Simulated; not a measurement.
# Tl4Zr2S6, PBEsol: a self-consistent calculation at fixed positions

Program: an electronic-structure code (development build), plane waves with its own PAW datasets. The cell is a slab in vacuum. It was generated, and needn't be a real material.

## Input

Lengths are in Å, energies in eV and positions fractional. Keys for the starting density, mixing and convergence are left out.

```yaml
crystal:
  lattice:
    - [3.681751, 0.0, 0.0]
    - [-0.016179, 10.347015, 0.0]
    - [0.0, 0.0, 23.71391135]
  atoms:
    - { symbol: Tl, position: [0.233403, 0.622887, 0.51830745] }
    - { symbol: Tl, position: [0.745179, 0.307337, 0.47753743] }
    - { symbol: Tl, position: [0.26084, 0.990935, 0.41553977] }
    - { symbol: Tl, position: [0.742722, 0.939803, 0.58266043] }
    - { symbol: Zr, position: [0.239576, 0.26497, 0.63757692] }
    - { symbol: Zr, position: [0.748275, 0.658838, 0.36448304] }
    - { symbol: S, position: [0.260954, 0.14605, 0.54492135] }
    - { symbol: S, position: [0.766746, 0.779247, 0.45614555] }
    - { symbol: S, position: [0.243452, 0.71631, 0.65272403] }
    - { symbol: S, position: [0.727732, 0.208075, 0.34727597] }
    - { symbol: S, position: [0.249837, 0.506039, 0.39593458] }
    - { symbol: S, position: [0.744922, 0.42447, 0.60340016] }
kpoints:
  mp_grid: { grid: [5, 2, 1], shift: [0.5, 0.0, 0.0] }
magnetization:
  spin_polarized: false
scf:
  occupations: { method: fermi_dirac }
hamiltonian:
  pseudopotentials: { kind: paw }
  xc: pbesol
basis:
  ecutwfc: 420
```

## Result

- Free energy: -58748.1654 eV per cell, -4895.6804 eV per atom (its zero depends on the PAW datasets)
- Energy extrapolated to zero smearing: -58747.9694 eV per cell
- Valence electrons: 112
- k-points at the start of the run: 6
- Spin: not polarised

Electrons near each atom are the smooth valence density's integral over a sphere (radii in Å: Tl 1.40, Zr 1.40, S 1.32). The spheres may overlap, only waves up to 11 Å⁻¹ are summed, and the values aren't ionic charges.

| Atom | Electrons |
|---|---|
| Tl 1 | 11.18 |
| Tl 2 | 11.16 |
| Tl 3 | 11.16 |
| Tl 4 | 11.16 |
| Zr 5 | 9.88 |
| Zr 6 | 9.93 |
| S 7 | 5.24 |
| S 8 | 5.26 |
| S 9 | 4.84 |
| S 10 | 4.86 |
| S 11 | 5.23 |
| S 12 | 5.17 |

Long-wave Fourier components of the smooth valence density, as the integral over the cell of the density times exp(-iG·r), in electrons:

| h k l | d, Å | Re | Im |
|---|---|---|---|
| 0 0 1 | 23.714 | -90.8 | -0.34 |
| 0 0 2 | 11.857 | 41.8 | 0.74 |
| 0 1 0 | 10.347 | -2.50 | -0.65 |
| 0 1 1 | 9.484 | 7.07 | 1.71 |
| 0 1 -1 | 9.484 | -4.52 | -1.35 |
| 0 0 3 | 7.905 | 3.48 | -1.07 |
| 0 1 2 | 7.796 | -7.85 | -1.77 |
| 0 1 -2 | 7.796 | 9.37 | 3.13 |
| 0 1 3 | 6.281 | 6.06 | 1.44 |
| 0 1 -3 | 6.281 | -6.42 | -3.00 |
| 0 0 4 | 5.928 | -22.4 | 1.06 |
| 0 2 0 | 5.173 | -8.81 | -5.42 |
| 0 1 4 | 5.144 | -3.96 | -1.24 |
| 0 1 -4 | 5.144 | -6.02 | 0.29 |

This state isn't known to be the ground state.
